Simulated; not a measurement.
# Hg2In4S8, PBE: a self-consistent calculation at fixed positions

Program: an electronic-structure code (development build), plane waves with its own PAW datasets. The cell matches entry 9012324 of the Crystallography Open Database, at 1.012 times its volume per atom.

## Input

Lengths are in Å, energies in eV and positions fractional. Keys for the starting density, mixing and convergence are left out.

```yaml
crystal:
  lattice:
    - [0.0, 5.428066, 5.428066]
    - [5.428066, 0.0, 5.428066]
    - [5.428066, 5.428066, 0.0]
  atoms:
    - { symbol: Hg, position: [0.0, 0.0, 0.0] }
    - { symbol: Hg, position: [0.25, 0.25, 0.25] }
    - { symbol: In, position: [0.625, 0.625, 0.625] }
    - { symbol: In, position: [0.125, 0.625, 0.625] }
    - { symbol: In, position: [0.625, 0.625, 0.125] }
    - { symbol: In, position: [0.625, 0.125, 0.625] }
    - { symbol: S, position: [0.388, 0.388, 0.388] }
    - { symbol: S, position: [0.414, 0.862, 0.862] }
    - { symbol: S, position: [0.388, 0.388, 0.836] }
    - { symbol: S, position: [0.862, 0.414, 0.862] }
    - { symbol: S, position: [0.836, 0.388, 0.388] }
    - { symbol: S, position: [0.862, 0.862, 0.862] }
    - { symbol: S, position: [0.388, 0.836, 0.388] }
    - { symbol: S, position: [0.862, 0.862, 0.414] }
kpoints:
  mp_grid: { grid: [3, 3, 3], shift: [0.0, 0.0, 0.0] }
magnetization:
  spin_polarized: false
scf:
  occupations: { method: fermi_dirac, width: 0.0565 }
  lower_state_search: "off"
hamiltonian:
  pseudopotentials: { kind: paw }
  xc: pbe
basis:
  ecutwfc: 420
```

## Result

- Free energy: -57240.8424 eV per cell, -4088.6316 eV per atom (its zero depends on the PAW datasets)
- Energy extrapolated to zero smearing: -57240.8420 eV per cell
- Valence electrons: 140
- k-points at the start of the run: 4
- Spin: not polarised

Electrons near each atom are the smooth valence density's integral over a sphere (radii in Å: Hg 1.40, In 1.40, S 1.32). The spheres may overlap, only waves up to 11 Å⁻¹ are summed, and the values aren't ionic charges.

| Atom | Electrons |
|---|---|
| Hg 1 | 18.53 |
| Hg 2 | 18.53 |
| In 3 | 11.50 |
| In 4 | 11.50 |
| In 5 | 11.50 |
| In 6 | 11.50 |
| S 7 | 5.38 |
| S 8 | 5.38 |
| S 9 | 5.38 |
| S 10 | 5.38 |
| S 11 | 5.38 |
| S 12 | 5.38 |
| S 13 | 5.38 |
| S 14 | 5.38 |

Long-wave Fourier components of the smooth valence density, as its integral over the cell times exp(-iG·r), in electrons:

| h k l | d, Å | Re | Im |
|---|---|---|---|
| 0 1 0 | 6.268 | -1.50 | 1.50 |
| 1 0 0 | 6.268 | -1.50 | 1.50 |
| 1 1 1 | 6.268 | -1.50 | -1.50 |
| 0 0 1 | 6.268 | -1.50 | 1.50 |
| 1 1 2 | 3.838 | 30.2 | 0.00 |
| 1 2 1 | 3.838 | 30.2 | 0.00 |
| 1 -1 0 | 3.838 | 30.2 | 0.00 |
| 2 1 1 | 3.838 | 30.2 | 0.00 |
| 0 1 -1 | 3.838 | 30.2 | 0.00 |
| 1 0 -1 | 3.838 | 30.2 | 0.00 |
| 0 2 1 | 3.273 | 24.0 | 24.0 |
| 2 0 1 | 3.273 | 24.0 | 24.0 |
| 1 2 2 | 3.273 | 24.0 | -24.0 |
| 2 1 2 | 3.273 | 24.0 | -24.0 |

This state isn't known to be the ground state.
